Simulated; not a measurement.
# BSc3, r2SCAN: a self-consistent calculation at fixed positions

Program: an electronic-structure code (development build), plane waves with its own PAW datasets. The cell is a crystal's, with a point defect. It was generated, and needn't be a real material.

## Input

Lengths are in Å, energies in eV and positions fractional. Keys for the starting density, mixing and convergence are left out.

```yaml
crystal:
  lattice:
    - [4.574219, -0.019307, 0.057202]
    - [-0.019307, 4.542992, -0.007293]
    - [0.057202, -0.007293, 4.673369]
  atoms:
    - { symbol: B, position: [0.501152, 0.496118, 0.490027] }
    - { symbol: Sc, position: [0.000341, 0.503265, 0.505742] }
    - { symbol: Sc, position: [0.49702, 0.988654, 0.500091] }
    - { symbol: Sc, position: [0.49404, 0.503656, 0.993943] }
kpoints:
  mp_grid: { grid: [4, 4, 4], shift: [0.0, 0.0, 0.0] }
magnetization:
  spin_polarized: false
scf:
  occupations: { method: fermi_dirac, width: 0.033 }
  lower_state_search: "off"
hamiltonian:
  pseudopotentials: { kind: paw }
  xc: r2scan
basis:
  ecutwfc: 500
```

## Result

- Free energy: -6576.9817 eV per cell, -1644.2454 eV per atom (its zero depends on the PAW datasets)
- Energy extrapolated to zero smearing: -6576.9686 eV per cell
- Valence electrons: 36
- k-points at the start of the run: 36
- Spin: not polarised

Electrons near each atom are the smooth valence density's integral over a sphere (radii in Å: B 1.15, Sc 1.40). The spheres may overlap, only waves up to 11 Å⁻¹ are summed, and the values aren't ionic charges.

| Atom | Electrons |
|---|---|
| B 1 | 3.05 |
| Sc 2 | 9.58 |
| Sc 3 | 9.60 |
| Sc 4 | 9.52 |

Long-wave Fourier components of the smooth valence density, as its integral over the cell times exp(-iG·r), in electrons:

| h k l | d, Å | Re | Im |
|---|---|---|---|
| 0 0 1 | 4.672 | -10.8 | 0.47 |
| 1 0 0 | 4.573 | -10.6 | -0.47 |
| 0 1 0 | 4.543 | -10.6 | 0.91 |
| 1 0 1 | 3.309 | -4.80 | -0.02 |
| 0 1 -1 | 3.262 | -4.73 | -0.06 |
| 0 1 1 | 3.252 | -4.74 | -0.80 |
| 1 -1 0 | 3.237 | -4.74 | 0.58 |
| 1 0 -1 | 3.228 | -4.71 | -0.21 |
| 1 1 0 | 3.209 | -4.67 | -0.33 |
| 1 -1 1 | 2.685 | 15.8 | 0.11 |
| 1 1 1 | 2.664 | 15.7 | 0.39 |
| 1 -1 -1 | 2.636 | 15.7 | 0.23 |
| 1 1 -1 | 2.627 | 15.6 | 0.51 |
| 0 0 2 | 2.336 | 15.8 | 0.10 |

This state isn't known to be the ground state.
